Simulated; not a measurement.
# MoBr2, a composed functional: a self-consistent calculation at fixed positions

Program: an electronic-structure code (development build), plane waves with its own PAW datasets. The system is an isolated atom, molecule or cluster in a periodic box.

## Input

Lengths are in Å, energies in eV and positions fractional. Keys for the starting density, mixing and convergence are left out.

```yaml
crystal:
  lattice:
    - [14.399034, 0.0, 0.0]
    - [0.0, 14.399034, 0.0]
    - [0.0, 0.0, 14.399034]
  atoms:
    - { symbol: Mo, position: [0.5, 0.5, 0.5] }
    - { symbol: Br, position: [0.5, 0.5, 0.676856045] }
    - { symbol: Br, position: [0.5, 0.5, 0.323143955] }
kpoints:
  mp_grid: { grid: [1, 1, 1], shift: [0.0, 0.0, 0.0] }
magnetization:
  spin_polarized: false
scf:
  occupations: { method: fermi_dirac }
  lower_state_search: "off"
hamiltonian:
  pseudopotentials: { kind: paw }
  xc: { exchange: { slater: 0.44, pbe: 0.56 }, correlation: lyp }
basis:
  ecutwfc: 420
```

## Result

- Free energy: -10331.5503 eV per cell, -3443.8501 eV per atom (its zero depends on the PAW datasets)
- Energy extrapolated to zero smearing: -10331.2825 eV per cell
- Valence electrons: 28
- k-points at the start of the run: 1
- Spin: not polarised

Electrons near each atom are the smooth valence density's integral over a sphere (radii in Å: Mo 1.40, Br 1.40). The spheres may overlap, only waves up to 11 Å⁻¹ are summed, and the values aren't ionic charges.

| Atom | Electrons |
|---|---|
| Mo 1 | 12.10 |
| Br 2 | 5.97 |
| Br 3 | 5.97 |

Long-wave Fourier components of the smooth valence density, as its integral over the cell times exp(-iG·r), in electrons:

| h k l | d, Å | Re | Im |
|---|---|---|---|
| 0 0 1 | 14.399 | -19.4 | 0.00 |
| 0 1 0 | 14.399 | -27.0 | 0.00 |
| 1 0 0 | 14.399 | -27.0 | 0.00 |
| 0 1 1 | 10.182 | 18.8 | 0.00 |
| 0 1 -1 | 10.182 | 18.8 | 0.00 |
| 1 0 1 | 10.182 | 18.8 | 0.00 |
| 1 0 -1 | 10.182 | 18.8 | 0.00 |
| 1 1 0 | 10.182 | 26.0 | 0.00 |
| 1 -1 0 | 10.182 | 26.0 | 0.00 |
| 1 1 1 | 8.313 | -18.2 | 0.00 |
| 1 1 -1 | 8.313 | -18.2 | 0.00 |
| 1 -1 1 | 8.313 | -18.2 | 0.00 |
| 1 -1 -1 | 8.313 | -18.2 | 0.00 |
| 0 0 2 | 7.199 | 4.89 | 0.00 |

This state isn't known to be the ground state.
